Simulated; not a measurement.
# VSe6AgGe2, PBE: a self-consistent calculation at fixed positions

Program: an electronic-structure code (development build), plane waves with its own PAW datasets. The cell is a known structure type with other elements put in, then strained and with its atoms displaced. It was generated, and needn't be a real material.

## Input

Lengths are in Å, energies in eV and positions fractional. Keys for the starting density, mixing and convergence are left out.

```yaml
crystal:
  lattice:
    - [6.384496, -0.000124, 8.5e-05]
    - [3.192356, -5.55143, 9.0e-06]
    - [2.034442, -8.0e-05, -6.730624]
  atoms:
    - { symbol: V, position: [0.329923, 0.342637, 0.000722], spin: 2.0 }
    - { symbol: Se, position: [0.388452, 0.656989, 0.741997] }
    - { symbol: Se, position: [0.955609, 0.65981, 0.25728] }
    - { symbol: Ag, position: [0.663385, 0.664976, 0.006401] }
    - { symbol: Se, position: [0.724763, 0.044803, 0.752177] }
    - { symbol: Se, position: [0.230721, 0.046057, 0.248096] }
    - { symbol: Ge, position: [0.048032, 0.000716, 0.839652] }
    - { symbol: Ge, position: [0.947763, 0.001762, 0.167396] }
    - { symbol: Se, position: [0.562168, 0.322381, 0.257544] }
    - { symbol: Se, position: [0.117816, 0.323116, 0.743146] }
kpoints:
  mp_grid: { grid: [4, 3, 3], shift: [0.0, 0.0, 0.5] }
magnetization:
  spin_polarized: true
scf:
  occupations: { method: gaussian, width: 0.2534 }
hamiltonian:
  pseudopotentials: { kind: paw }
  xc: pbe
basis:
  ecutwfc: 420
```

## Result

- Free energy: -51908.3929 eV per cell, -5190.8393 eV per atom (its zero depends on the PAW datasets)
- Energy extrapolated to zero smearing: -51908.2699 eV per cell
- Valence electrons: 156
- k-points at the start of the run: 19
- Spin: collinear
- Total spin moment of the cell: about 0.8 μB

Electrons near each atom are the smooth valence density's integral over a sphere (radii in Å: V 1.40, Se 1.40, Ag 1.40, Ge 1.40). The spheres may overlap, only waves up to 11 Å⁻¹ are summed, and the values aren't ionic charges. The spin moments are the program's own, from other spheres that don't overlap.

| Atom | Electrons | Spin moment, μB |
|---|---|---|
| V 1 | 12.00 | 1.30 |
| Se 2 | 15.10 | -0.06 |
| Se 3 | 15.14 | -0.06 |
| Ag 4 | 17.84 | -0.04 |
| Se 5 | 15.11 | -0.06 |
| Se 6 | 15.12 | -0.05 |
| Ge 7 | 13.72 | 0.00 |
| Ge 8 | 13.80 | 0.00 |
| Se 9 | 15.06 | -0.07 |
| Se 10 | 15.02 | -0.07 |

Long-wave Fourier components of the smooth valence density, as its integral over the cell times exp(-iG·r), in electrons:

| h k l | d, Å | Re | Im |
|---|---|---|---|
| 0 0 1 | 6.731 | 39.7 | -1.03 |
| 0 1 0 | 5.551 | 9.13 | -4.68 |
| 1 1 0 | 5.354 | 9.88 | 4.89 |
| 1 0 0 | 5.354 | 8.84 | -4.52 |
| 1 1 1 | 4.829 | 4.48 | -0.78 |
| 1 0 1 | 4.828 | 4.94 | 0.38 |
| 0 1 1 | 4.283 | 0.35 | 4.39 |
| 0 1 -1 | 4.283 | -0.52 | 4.66 |
| 1 1 -1 | 3.752 | -5.77 | -8.73 |
| 1 0 -1 | 3.752 | -7.39 | 8.44 |
| 0 0 2 | 3.365 | -56.5 | -0.72 |
| 1 1 2 | 3.244 | -17.1 | -11.2 |
| 1 0 2 | 3.244 | -15.9 | 12.0 |
| 1 2 0 | 3.166 | 38.9 | -0.06 |

This state isn't known to be the ground state.
